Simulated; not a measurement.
# CaPb3, r2SCAN: a self-consistent calculation at fixed positions

Program: an electronic-structure code (development build), plane waves with its own PAW datasets. The cell matches entry 5910096 of the Crystallography Open Database, at 1.040 times its volume per atom.

## Input

Lengths are in Å, energies in eV and positions fractional. Keys for the starting density, mixing and convergence are left out.

```yaml
crystal:
  lattice:
    - [4.95537039, 0.0, 0.0]
    - [0.0, 4.95537039, 0.0]
    - [0.0, 0.0, 4.95537039]
  atoms:
    - { symbol: Ca, position: [0.0, 0.0, 0.0] }
    - { symbol: Pb, position: [0.0, 0.5, 0.5] }
    - { symbol: Pb, position: [0.5, 0.0, 0.5] }
    - { symbol: Pb, position: [0.5, 0.5, 0.0] }
kpoints:
  mp_grid: { grid: [4, 4, 4], shift: [0.0, 0.0, 0.0] }
magnetization:
  spin_polarized: false
scf:
  occupations: { method: fermi_dirac }
  lower_state_search: "off"
hamiltonian:
  pseudopotentials: { kind: paw }
  xc: r2scan
basis:
  ecutwfc: 500
```

## Result

- Free energy: -37585.7394 eV per cell, -9396.4348 eV per atom (its zero depends on the PAW datasets)
- Energy extrapolated to zero smearing: -37585.6994 eV per cell
- Valence electrons: 52
- k-points at the start of the run: 10
- Spin: not polarised

Electrons near each atom are the smooth valence density's integral over a sphere (radii in Å: Ca 1.40, Pb 1.40). The spheres may overlap, only waves up to 11 Å⁻¹ are summed, and the values aren't ionic charges.

| Atom | Electrons |
|---|---|
| Ca 1 | 8.36 |
| Pb 2 | 12.01 |
| Pb 3 | 12.01 |
| Pb 4 | 12.01 |

Long-wave Fourier components of the smooth valence density, as its integral over the cell times exp(-iG·r), in electrons:

| h k l | d, Å | Re | Im |
|---|---|---|---|
| 0 0 1 | 4.955 | -3.21 | 0.00 |
| 0 1 0 | 4.955 | -3.21 | 0.00 |
| 1 0 0 | 4.955 | -3.21 | 0.00 |
| 0 1 1 | 3.504 | -2.48 | 0.00 |
| 0 1 -1 | 3.504 | -2.48 | 0.00 |
| 1 0 1 | 3.504 | -2.48 | 0.00 |
| 1 0 -1 | 3.504 | -2.48 | 0.00 |
| 1 1 0 | 3.504 | -2.48 | 0.00 |
| 1 -1 0 | 3.504 | -2.48 | 0.00 |
| 1 1 1 | 2.861 | 26.6 | 0.00 |
| 1 1 -1 | 2.861 | 26.6 | 0.00 |
| 1 -1 1 | 2.861 | 26.6 | 0.00 |
| 1 -1 -1 | 2.861 | 26.6 | 0.00 |
| 0 0 2 | 2.478 | 22.5 | 0.00 |

This state isn't known to be the ground state.
